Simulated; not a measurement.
# I6Tl2Pb2, r2SCAN: a self-consistent calculation at fixed positions

Program: an electronic-structure code (development build), plane waves with its own PAW datasets. The cell is strained, with displaced atoms. It was generated, and needn't be a real material.

## Input

Lengths are in Å, energies in eV and positions fractional. Keys for the starting density, mixing and convergence are left out.

```yaml
crystal:
  lattice:
    - [4.5185, -0.024165, 0.003132]
    - [2.298137, -7.285434, -0.005413]
    - [-0.008029, -0.011119, -11.517418]
  atoms:
    - { symbol: I, position: [0.878699, 0.176371, 0.754607] }
    - { symbol: I, position: [0.049045, 0.873474, 0.228298] }
    - { symbol: Tl, position: [0.240375, 0.492507, 0.759026] }
    - { symbol: Tl, position: [0.71457, 0.54134, 0.248587] }
    - { symbol: I, position: [0.636566, 0.687287, 0.94032] }
    - { symbol: I, position: [0.3199, 0.27069, 0.420929] }
    - { symbol: I, position: [0.3355, 0.299004, 0.053596] }
    - { symbol: I, position: [0.610132, 0.700592, 0.556358] }
    - { symbol: Pb, position: [0.9669, 0.995702, 0.990495] }
    - { symbol: Pb, position: [0.989557, 0.981433, 0.501372] }
kpoints:
  mp_grid: { grid: [4, 3, 2], shift: [0.0, 0.0, 0.5] }
magnetization:
  spin_polarized: false
scf:
  occupations: { method: fermi_dirac }
  lower_state_search: "off"
hamiltonian:
  pseudopotentials: { kind: paw }
  xc: r2scan
basis:
  ecutwfc: 500
```

## Result

- Free energy: -91933.9278 eV per cell, -9193.3928 eV per atom (its zero depends on the PAW datasets)
- Energy extrapolated to zero smearing: -91933.9278 eV per cell
- Valence electrons: 156
- k-points at the start of the run: 12
- Spin: not polarised

Electrons near each atom are the smooth valence density's integral over a sphere (radii in Å: I 1.40, Tl 1.40, Pb 1.40). The spheres may overlap, only waves up to 11 Å⁻¹ are summed, and the values aren't ionic charges.

| Atom | Electrons |
|---|---|
| I 1 | 15.14 |
| I 2 | 15.15 |
| Tl 3 | 11.18 |
| Tl 4 | 11.15 |
| I 5 | 15.11 |
| I 6 | 15.10 |
| I 7 | 15.10 |
| I 8 | 15.12 |
| Pb 9 | 11.90 |
| Pb 10 | 11.84 |

Long-wave Fourier components of the smooth valence density, as the integral over the cell of the density times exp(-iG·r), in electrons:

| h k l | d, Å | Re | Im |
|---|---|---|---|
| 0 0 1 | 11.517 | 4.42 | -0.52 |
| 0 1 0 | 7.273 | 2.29 | 0.22 |
| 0 1 1 | 6.155 | 2.73 | -5.34 |
| 0 1 -1 | 6.144 | -7.98 | 3.61 |
| 0 0 2 | 5.759 | 13.9 | 2.67 |
| 0 1 2 | 4.519 | 19.3 | 1.86 |
| 0 1 -2 | 4.511 | 6.63 | 5.43 |
| 1 1 0 | 4.328 | 11.4 | -1.22 |
| 1 0 0 | 4.302 | 9.02 | 2.65 |
| 1 1 -1 | 4.053 | -4.35 | 0.04 |
| 1 1 1 | 4.050 | 8.92 | 9.88 |
| 1 0 -1 | 4.032 | 11.9 | 3.07 |
| 1 0 1 | 4.027 | -8.41 | 0.47 |
| 0 0 3 | 3.839 | -2.94 | 0.21 |

This state isn't known to be the ground state.
